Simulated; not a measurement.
# Ag8S4, a composed functional: a self-consistent calculation at fixed positions

Program: an electronic-structure code (development build), plane waves with its own PAW datasets. The cell is strained, with displaced atoms. It was generated, and needn't be a real material.

## Input

Lengths are in Å, energies in eV and positions fractional. Keys for the starting density, mixing and convergence are left out.

```yaml
crystal:
  lattice:
    - [4.157924, 0.00608, 0.003663]
    - [0.008546, 5.879194, -0.001036]
    - [-0.532283, -0.002221, 8.113132]
  atoms:
    - { symbol: Ag, position: [0.731975, 0.021855, 0.290185] }
    - { symbol: Ag, position: [0.740146, 0.547177, 0.192763] }
    - { symbol: Ag, position: [0.252594, 0.965992, 0.724283] }
    - { symbol: Ag, position: [0.244674, 0.4705, 0.765541] }
    - { symbol: Ag, position: [0.269486, 0.287134, 0.43637] }
    - { symbol: Ag, position: [0.253021, 0.794083, 0.079981] }
    - { symbol: Ag, position: [0.709299, 0.712219, 0.56308] }
    - { symbol: Ag, position: [0.768003, 0.205065, 0.937344] }
    - { symbol: S, position: [0.244657, 0.239097, 0.100049] }
    - { symbol: S, position: [0.238126, 0.757229, 0.395592] }
    - { symbol: S, position: [0.792092, 0.722024, 0.897936] }
    - { symbol: S, position: [0.718887, 0.238882, 0.616055] }
kpoints:
  mp_grid: { grid: [4, 3, 3], shift: [0.5, 0.0, 0.0] }
magnetization:
  spin_polarized: false
scf:
  occupations: { method: cold, width: 0.0177 }
  lower_state_search: "off"
hamiltonian:
  pseudopotentials: { kind: paw }
  xc: { exchange: r2scan, correlation: pbe }
basis:
  ecutwfc: 500
```

## Result

- Free energy: -64452.0547 eV per cell, -5371.0046 eV per atom (its zero depends on the PAW datasets)
- Energy extrapolated to zero smearing: -64452.0547 eV per cell
- Valence electrons: 176
- k-points at the start of the run: 18
- Spin: not polarised

Electrons near each atom are the smooth valence density's integral over a sphere (radii in Å: Ag 1.40, S 1.32). The spheres may overlap, only waves up to 11 Å⁻¹ are summed, and the values aren't ionic charges.

| Atom | Electrons |
|---|---|
| Ag 1 | 18.05 |
| Ag 2 | 18.06 |
| Ag 3 | 18.02 |
| Ag 4 | 18.03 |
| Ag 5 | 18.16 |
| Ag 6 | 18.24 |
| Ag 7 | 18.18 |
| Ag 8 | 18.20 |
| S 9 | 5.46 |
| S 10 | 5.47 |
| S 11 | 5.44 |
| S 12 | 5.48 |

Long-wave Fourier components of the smooth valence density, as its integral over the cell times exp(-iG·r), in electrons:

| h k l | d, Å | Re | Im |
|---|---|---|---|
| 0 0 1 | 8.114 | 0.31 | -0.06 |
| 0 1 0 | 5.879 | 1.97 | 3.04 |
| 0 1 -1 | 4.761 | -2.86 | 2.57 |
| 0 1 1 | 4.760 | 4.14 | -1.84 |
| 1 0 0 | 4.149 | -5.98 | -0.80 |
| 0 0 2 | 4.057 | -9.98 | -6.54 |
| 1 0 -1 | 3.795 | -16.3 | 0.85 |
| 1 0 1 | 3.601 | 31.0 | 5.88 |
| 1 1 0 | 3.395 | -1.54 | -2.20 |
| 1 -1 0 | 3.385 | 1.54 | 1.99 |
| 0 1 -2 | 3.340 | -33.3 | -10.5 |
| 0 1 2 | 3.338 | 30.7 | 3.59 |
| 1 1 -1 | 3.192 | 32.8 | -6.54 |
| 1 -1 -1 | 3.184 | -32.7 | -3.54 |

This state isn't known to be the ground state.
